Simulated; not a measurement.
# PdHg, r2SCAN: a self-consistent calculation at fixed positions

Program: an electronic-structure code (development build), plane waves with its own PAW datasets. The cell is a known structure type with other elements put in, at an estimated volume. It was generated, and needn't be a real material.

## Input

Lengths are in Å, energies in eV and positions fractional. Keys for the starting density, mixing and convergence are left out.

```yaml
crystal:
  lattice:
    - [3.360404, 0.0, 0.0]
    - [0.0, 3.360404, 0.0]
    - [0.0, 0.0, 3.360404]
  atoms:
    - { symbol: Pd, position: [0.5, 0.5, 0.5] }
    - { symbol: Hg, position: [0.0, 0.0, 0.0] }
kpoints:
  mp_grid: { grid: [5, 5, 5], shift: [0.0, 0.0, 0.0] }
magnetization:
  spin_polarized: false
scf:
  occupations: { method: fermi_dirac }
  lower_state_search: "off"
hamiltonian:
  pseudopotentials: { kind: paw }
  xc: r2scan
basis:
  ecutwfc: 500
```

## Result

- Free energy: -20813.8948 eV per cell, -10406.9474 eV per atom (its zero depends on the PAW datasets)
- Energy extrapolated to zero smearing: -20813.8775 eV per cell
- Valence electrons: 38
- k-points at the start of the run: 10
- Spin: not polarised

Electrons near each atom are the smooth valence density's integral over a sphere (radii in Å: Pd 1.40, Hg 1.40). The spheres may overlap, only waves up to 11 Å⁻¹ are summed, and the values aren't ionic charges.

| Atom | Electrons |
|---|---|
| Pd 1 | 17.17 |
| Hg 2 | 18.59 |

Long-wave Fourier components of the smooth valence density, as the integral over the cell of the density times exp(-iG·r), in electrons:

| h k l | d, Å | Re | Im |
|---|---|---|---|
| 0 0 1 | 3.360 | 0.94 | 0.00 |
| 0 1 0 | 3.360 | 0.94 | 0.00 |
| 1 0 0 | 3.360 | 0.94 | 0.00 |
| 0 1 1 | 2.376 | 19.2 | 0.00 |
| 0 1 -1 | 2.376 | 19.2 | 0.00 |
| 1 0 1 | 2.376 | 19.2 | 0.00 |
| 1 0 -1 | 2.376 | 19.2 | 0.00 |
| 1 1 0 | 2.376 | 19.2 | 0.00 |
| 1 -1 0 | 2.376 | 19.2 | 0.00 |
| 1 1 1 | 1.940 | 0.30 | 0.00 |
| 1 1 -1 | 1.940 | 0.30 | 0.00 |
| 1 -1 1 | 1.940 | 0.30 | 0.00 |
| 1 -1 -1 | 1.940 | 0.30 | 0.00 |
| 0 0 2 | 1.680 | 11.1 | 0.00 |

This state isn't known to be the ground state.
